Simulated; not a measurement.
# TeK2Cl6, a composed functional: a self-consistent calculation at fixed positions

Program: an electronic-structure code (development build), plane waves with its own PAW datasets. The cell is strained, with displaced atoms. It was generated, and needn't be a real material.

## Input

Lengths are in Å, energies in eV and positions fractional. Keys for the starting density, mixing and convergence are left out.

```yaml
crystal:
  lattice:
    - [-0.021994, 7.115232, 0.034725]
    - [7.113238, -0.021994, -0.009998]
    - [3.552692, 3.522064, -5.107022]
  atoms:
    - { symbol: Te, position: [0.03888, 0.054417, 0.942158] }
    - { symbol: K, position: [0.252725, 0.799473, 0.490699] }
    - { symbol: K, position: [0.727662, 0.315321, 0.513813] }
    - { symbol: Cl, position: [0.255482, 0.301297, 0.474562] }
    - { symbol: Cl, position: [0.731396, 0.714549, 0.573665] }
    - { symbol: Cl, position: [0.235437, 0.234929, 0.01724] }
    - { symbol: Cl, position: [0.308173, 0.743902, 0.984745] }
    - { symbol: Cl, position: [0.746341, 0.734754, 0.055723] }
    - { symbol: Cl, position: [0.79059, 0.214641, 0.978184] }
kpoints:
  mp_grid: { grid: [3, 3, 4], shift: [0.5, 0.0, 0.0] }
magnetization:
  spin_polarized: false
scf:
  occupations: { method: fermi_dirac }
  lower_state_search: "off"
hamiltonian:
  pseudopotentials: { kind: paw }
  xc:
    exchange: { pbe: { weight: 1.0, kappa: 1.158, mu: 0.2422 } }
    correlation: pbesol
basis:
  ecutwfc: 420
```

## Result

- Free energy: -16663.2884 eV per cell, -1851.4765 eV per atom (its zero depends on the PAW datasets)
- Energy extrapolated to zero smearing: -16663.2883 eV per cell
- Valence electrons: 76
- k-points at the start of the run: 19
- Spin: not polarised

Electrons near each atom are the smooth valence density's integral over a sphere (radii in Å: Te 1.40, K 1.40, Cl 1.28). The spheres may overlap, only waves up to 11 Å⁻¹ are summed, and the values aren't ionic charges.

| Atom | Electrons |
|---|---|
| Te 1 | 14.28 |
| K 2 | 7.78 |
| K 3 | 7.81 |
| Cl 4 | 6.23 |
| Cl 5 | 6.17 |
| Cl 6 | 6.30 |
| Cl 7 | 6.18 |
| Cl 8 | 6.23 |
| Cl 9 | 6.46 |

Long-wave Fourier components of the smooth valence density, as its integral over the cell times exp(-iG·r), in electrons:

| h k l | d, Å | Re | Im |
|---|---|---|---|
| 1 0 0 | 5.869 | 10.6 | -2.99 |
| 0 1 1 | 5.849 | 17.2 | 0.03 |
| 0 1 0 | 5.834 | 9.67 | -3.24 |
| 1 0 1 | 5.816 | 11.4 | 1.31 |
| 0 0 1 | 5.119 | 9.23 | 5.14 |
| 1 -1 0 | 5.046 | 11.9 | 0.78 |
| 1 1 1 | 5.015 | 10.1 | -0.16 |
| 1 -1 -1 | 3.610 | 13.1 | 6.22 |
| 1 1 0 | 3.591 | 11.4 | -12.2 |
| 1 -1 1 | 3.578 | 12.3 | 10.3 |
| 1 1 2 | 3.574 | 13.8 | 3.36 |
| 2 0 1 | 3.557 | 14.3 | 4.47 |
| 0 2 1 | 3.557 | 10.1 | -15.7 |
| 1 0 -1 | 3.089 | 11.2 | -4.88 |

This state isn't known to be the ground state.
